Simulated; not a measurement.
# YBi, a composed functional: a self-consistent calculation at fixed positions

Program: an electronic-structure code (development build), plane waves with its own PAW datasets. The cell is a known structure type with other elements put in, at an estimated volume. It was generated, and needn't be a real material.

## Input

Lengths are in Å, energies in eV and positions fractional. Keys for the starting density, mixing and convergence are left out.

```yaml
crystal:
  lattice:
    - [0.0, 3.176379, 3.176379]
    - [3.176379, 0.0, 3.176379]
    - [3.176379, 3.176379, 0.0]
  atoms:
    - { symbol: "Y", position: [0.0, 0.0, 0.0] }
    - { symbol: Bi, position: [0.5, 0.5, 0.5] }
kpoints:
  mp_grid: { grid: [5, 5, 5], shift: [0.0, 0.0, 0.0] }
magnetization:
  spin_polarized: false
scf:
  occupations: { method: fermi_dirac }
  lower_state_search: "off"
hamiltonian:
  pseudopotentials: { kind: paw }
  xc: { exchange: b88, correlation: pbe }
basis:
  ecutwfc: 420
```

## Result

- Free energy: -16305.3861 eV per cell, -8152.6930 eV per atom (its zero depends on the PAW datasets)
- Energy extrapolated to zero smearing: -16305.3795 eV per cell
- Valence electrons: 26
- k-points at the start of the run: 10
- Spin: not polarised

Electrons near each atom are the smooth valence density's integral over a sphere (radii in Å: Y 1.40, Bi 1.40). The spheres may overlap, only waves up to 11 Å⁻¹ are summed, and the values aren't ionic charges.

| Atom | Electrons |
|---|---|
| Y 1 | 8.79 |
| Bi 2 | 13.08 |

Long-wave Fourier components of the smooth valence density, as its integral over the cell times exp(-iG·r), in electrons:

| h k l | d, Å | Re | Im |
|---|---|---|---|
| 0 0 1 | 3.668 | -3.28 | 0.00 |
| 0 1 0 | 3.668 | -3.28 | 0.00 |
| 1 0 0 | 3.668 | -3.28 | 0.00 |
| 1 1 1 | 3.668 | -3.28 | 0.00 |
| 0 1 1 | 3.176 | 13.9 | 0.00 |
| 1 0 1 | 3.176 | 13.9 | 0.00 |
| 1 1 0 | 3.176 | 13.9 | 0.00 |
| 1 2 1 | 2.246 | 8.82 | 0.00 |
| 2 1 1 | 2.246 | 8.82 | 0.00 |
| 0 1 -1 | 2.246 | 8.82 | 0.00 |
| 1 0 -1 | 2.246 | 8.82 | 0.00 |
| 1 1 2 | 2.246 | 8.82 | 0.00 |
| 1 -1 0 | 2.246 | 8.82 | 0.00 |
| 0 1 2 | 1.915 | -1.28 | 0.00 |

This state isn't known to be the ground state.
